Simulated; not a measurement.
# F2O2Ba2Pd, PBE with spin-orbit coupling: a self-consistent calculation at fixed positions

Program: an electronic-structure code (development build), plane waves with its own PAW datasets. The cell is a crystal's, with a point defect. It was generated, and needn't be a real material. It carries a charge of +1 e.

## Input

Lengths are in Å, energies in eV and positions fractional. Keys for the starting density, mixing and convergence are left out.

```yaml
crystal:
  lattice:
    - [0.024532, 4.066897, -0.080468]
    - [4.253745, 0.024532, -0.062327]
    - [2.244872, 2.182224, -7.1765]
  atoms:
    - { symbol: F, position: [0.767037, 0.255587, 0.504238] }
    - { symbol: O, position: [0.256286, 0.779062, 0.495495] }
    - { symbol: Ba, position: [0.324653, 0.33982, 0.279403] }
    - { symbol: Ba, position: [0.662417, 0.621751, 0.724629] }
    - { symbol: O, position: [0.503495, 0.006296, 0.996733] }
    - { symbol: F, position: [0.984133, 0.499536, 0.020526] }
    - { symbol: Pd, position: [0.989969, 0.003319, 0.989968], spin: 1, spin_axis: [0.28671, 0.27871, -0.91658] }
kpoints:
  mp_grid: { grid: [5, 5, 3], shift: [0.5, 0.0, 0.5] }
magnetization:
  noncollinear: true
  spin_orbit: true
scf:
  occupations: { method: gaussian, width: 0.0258 }
hamiltonian:
  pseudopotentials: { kind: paw_fr }
  xc: pbe
total_charge: 1
basis:
  ecutwfc: 420
```

## Result

- Free energy: -21648.0814 eV per cell, -3092.5831 eV per atom (its zero depends on the PAW datasets)
- Energy extrapolated to zero smearing: -21648.0811 eV per cell
- Valence electrons: 63
- k-points at the start of the run: 75
- Spin: spinor wavefunctions
- Total spin moment of the cell: about (-0.1, 1.1, 0.1) μB

Electrons near each atom are the smooth valence density's integral over a sphere (radii in Å: F 0.96, O 0.95, Ba 1.40, Pd 1.40). The spheres may overlap, only waves up to 11 Å⁻¹ are summed, and the values aren't ionic charges. The spin moments are the program's own, under a smooth weight round each atom that overlaps its neighbours', so an atom can show some of a neighbour's spin and they needn't add up to the total.

| Atom | Electrons | Spin moment (x, y, z), μB |
|---|---|---|
| F 1 | 6.70 | 0.00, 0.03, 0.00 |
| O 2 | 5.42 | -0.07, 0.75, 0.05 |
| Ba 3 | 7.38 | 0.00, 0.04, 0.00 |
| Ba 4 | 7.37 | 0.00, 0.00, 0.00 |
| O 5 | 5.56 | -0.01, 0.11, 0.01 |
| F 6 | 6.68 | 0.00, 0.00, 0.00 |
| Pd 7 | 17.22 | -0.01, 0.06, 0.00 |

Long-wave Fourier components of the smooth valence density, as the integral over the cell of the density times exp(-iG·r), in electrons:

| h k l | d, Å | Re | Im |
|---|---|---|---|
| 0 0 1 | 7.099 | 13.4 | 0.33 |
| 0 1 1 | 4.106 | 5.53 | 1.55 |
| 0 1 0 | 4.041 | 6.90 | -2.38 |
| 1 0 1 | 3.948 | 5.63 | 0.28 |
| 1 0 0 | 3.868 | 9.86 | 2.44 |
| 0 0 2 | 3.549 | 25.7 | 0.53 |
| 0 1 2 | 3.210 | 17.9 | 2.24 |
| 1 0 2 | 3.144 | 19.3 | 2.44 |
| 0 1 -1 | 3.118 | 16.3 | -0.06 |
| 1 0 -1 | 3.026 | 18.9 | 0.62 |
| 1 1 1 | 2.954 | -1.63 | 4.29 |
| 1 -1 0 | 2.922 | -1.77 | -0.41 |
| 1 1 2 | 2.776 | 10.9 | 1.02 |
| 1 -1 1 | 2.710 | 10.6 | 1.79 |

This state isn't known to be the ground state.
